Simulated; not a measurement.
# Tl4Br4, PBE: a self-consistent calculation at fixed positions

Program: an electronic-structure code (development build), plane waves with its own PAW datasets. The cell is strained, with displaced atoms. It was generated, and needn't be a real material.

## Input

Lengths are in Å, energies in eV and positions fractional. Keys for the starting density, mixing and convergence are left out.

```yaml
crystal:
  lattice:
    - [7.66415, 3.901838, -0.230453]
    - [-0.006223, 7.816123, -0.141684]
    - [-0.079805, -0.070842, 3.949609]
  atoms:
    - { symbol: Tl, position: [0.999119, 0.992535, 0.009498] }
    - { symbol: Tl, position: [0.055715, 0.468509, 0.918046] }
    - { symbol: Tl, position: [0.508819, 0.257549, 0.96253] }
    - { symbol: Tl, position: [0.505334, 0.76488, 0.032243] }
    - { symbol: Br, position: [0.247758, 0.163015, 0.46148] }
    - { symbol: Br, position: [0.24396, 0.642521, 0.436092] }
    - { symbol: Br, position: [0.755587, 0.342855, 0.530906] }
    - { symbol: Br, position: [0.760548, 0.890396, 0.491571] }
kpoints:
  mp_grid: { grid: [3, 3, 5], shift: [0.5, 0.5, 0.5] }
magnetization:
  spin_polarized: false
scf:
  occupations: { method: fermi_dirac }
  lower_state_search: "off"
hamiltonian:
  pseudopotentials: { kind: paw }
  xc: pbe
basis:
  ecutwfc: 420
```

## Result

- Free energy: -56915.2357 eV per cell, -7114.4045 eV per atom (its zero depends on the PAW datasets)
- Energy extrapolated to zero smearing: -56915.2356 eV per cell
- Valence electrons: 80
- k-points at the start of the run: 23
- Spin: not polarised

Electrons near each atom are the smooth valence density's integral over a sphere (radii in Å: Tl 1.40, Br 1.40). The spheres may overlap, only waves up to 11 Å⁻¹ are summed, and the values aren't ionic charges.

| Atom | Electrons |
|---|---|
| Tl 1 | 11.17 |
| Tl 2 | 11.20 |
| Tl 3 | 11.17 |
| Tl 4 | 11.12 |
| Br 5 | 6.09 |
| Br 6 | 6.07 |
| Br 7 | 6.06 |
| Br 8 | 6.06 |

Long-wave Fourier components of the smooth valence density, as its integral over the cell times exp(-iG·r), in electrons:

| h k l | d, Å | Re | Im |
|---|---|---|---|
| 1 0 0 | 7.662 | 0.31 | -2.84 |
| 0 1 0 | 6.968 | 1.40 | -3.38 |
| 1 1 0 | 6.952 | 0.71 | 4.50 |
| 1 -1 0 | 4.281 | 0.20 | 5.68 |
| 2 1 0 | 4.270 | 0.68 | 6.58 |
| 0 0 1 | 3.945 | 16.9 | 1.98 |
| 1 2 0 | 3.906 | 18.4 | 0.25 |
| 2 0 0 | 3.831 | 15.7 | -6.51 |
| 1 0 -1 | 3.568 | 0.01 | -4.98 |
| 1 1 -1 | 3.509 | 3.49 | 3.85 |
| 0 2 0 | 3.484 | -3.67 | 6.15 |
| 2 2 0 | 3.476 | 2.21 | 1.97 |
| 0 1 -1 | 3.453 | -4.35 | 4.72 |
| 1 0 1 | 3.450 | -3.07 | 0.90 |

This state isn't known to be the ground state.
